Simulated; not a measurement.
# Hg4Br4S4Cu4, PBE: a self-consistent calculation at fixed positions

Program: an electronic-structure code (development build), plane waves with its own PAW datasets. The cell is a slab in vacuum. It was generated, and needn't be a real material.

## Input

Lengths are in Å, energies in eV and positions fractional. Keys for the starting density, mixing and convergence are left out.

```yaml
crystal:
  lattice:
    - [3.898901, 0.0, 0.0]
    - [0.194661, 10.175923, 0.0]
    - [0.0, 0.0, 17.857714]
  atoms:
    - { symbol: Hg, position: [0.512241, 0.277122, 0.308163] }
    - { symbol: Hg, position: [0.465054, 0.750319, 0.074169] }
    - { symbol: Br, position: [0.952611, 0.237586, 0.16071] }
    - { symbol: Br, position: [0.957883, 0.745077, 0.198072] }
    - { symbol: Hg, position: [0.48041, 0.497748, 0.438489] }
    - { symbol: Hg, position: [0.453855, 0.015565, 0.437418] }
    - { symbol: S, position: [0.404951, 0.502817, 0.313212] }
    - { symbol: S, position: [0.453123, 0.489684, 0.053634] }
    - { symbol: S, position: [0.49842, 0.983008, 0.055399] }
    - { symbol: S, position: [0.427868, 0.009517, 0.299972] }
    - { symbol: Br, position: [0.925367, 0.252601, 0.463042] }
    - { symbol: Br, position: [0.962677, 0.794097, 0.41886] }
    - { symbol: Cu, position: [0.986498, 0.586918, 0.292246], spin: 1.0 }
    - { symbol: Cu, position: [0.028091, 0.437463, 0.086028], spin: 1.0 }
    - { symbol: Cu, position: [0.880341, 0.07622, 0.067868], spin: 1.0 }
    - { symbol: Cu, position: [0.951642, 0.928413, 0.28124], spin: 1.0 }
kpoints:
  mp_grid: { grid: [5, 2, 1], shift: [0.5, 0.5, 0.0] }
magnetization:
  spin_polarized: true
scf:
  occupations: { method: fermi_dirac, width: 0.0113 }
hamiltonian:
  pseudopotentials: { kind: paw }
  xc: pbe
basis:
  ecutwfc: 420
```

## Result

- Free energy: -96493.0194 eV per cell, -6030.8137 eV per atom (its zero depends on the PAW datasets)
- Energy extrapolated to zero smearing: -96493.0184 eV per cell
- Valence electrons: 208
- k-points at the start of the run: 5
- Spin: collinear, with every site's spin moment under 0.01 μB

Electrons near each atom are the smooth valence density's integral over a sphere (radii in Å: Hg 1.40, Br 1.40, S 1.32, Cu 1.40). The spheres may overlap, only waves up to 11 Å⁻¹ are summed, and the values aren't ionic charges.

| Atom | Electrons |
|---|---|
| Hg 1 | 18.55 |
| Hg 2 | 18.53 |
| Br 3 | 6.12 |
| Br 4 | 6.18 |
| Hg 5 | 18.58 |
| Hg 6 | 18.46 |
| S 7 | 6.06 |
| S 8 | 5.75 |
| S 9 | 5.98 |
| S 10 | 5.50 |
| Br 11 | 5.97 |
| Br 12 | 6.00 |
| Cu 13 | 19.04 |
| Cu 14 | 19.04 |
| Cu 15 | 19.10 |
| Cu 16 | 18.84 |

Long-wave Fourier components of the smooth valence density, as its integral over the cell times exp(-iG·r), in electrons:

| h k l | d, Å | Re | Im |
|---|---|---|---|
| 0 0 1 | 17.858 | -0.93 | -128 |
| 0 1 0 | 10.176 | -1.12 | -0.04 |
| 0 0 2 | 8.929 | 13.4 | 9.07 |
| 0 1 1 | 8.841 | 3.93 | 9.82 |
| 0 1 -1 | 8.841 | -0.65 | 4.90 |
| 0 1 2 | 6.712 | 7.10 | -5.92 |
| 0 1 -2 | 6.712 | -1.04 | -4.83 |
| 0 0 3 | 5.953 | 30.0 | -59.2 |
| 0 1 3 | 5.138 | -5.50 | 3.96 |
| 0 1 -3 | 5.138 | 5.88 | 0.24 |
| 0 2 0 | 5.088 | 39.2 | 1.88 |
| 0 2 1 | 4.893 | -11.0 | -19.3 |
| 0 2 -1 | 4.893 | -17.6 | 15.9 |
| 0 0 4 | 4.464 | 7.53 | -55.5 |

This state isn't known to be the ground state.
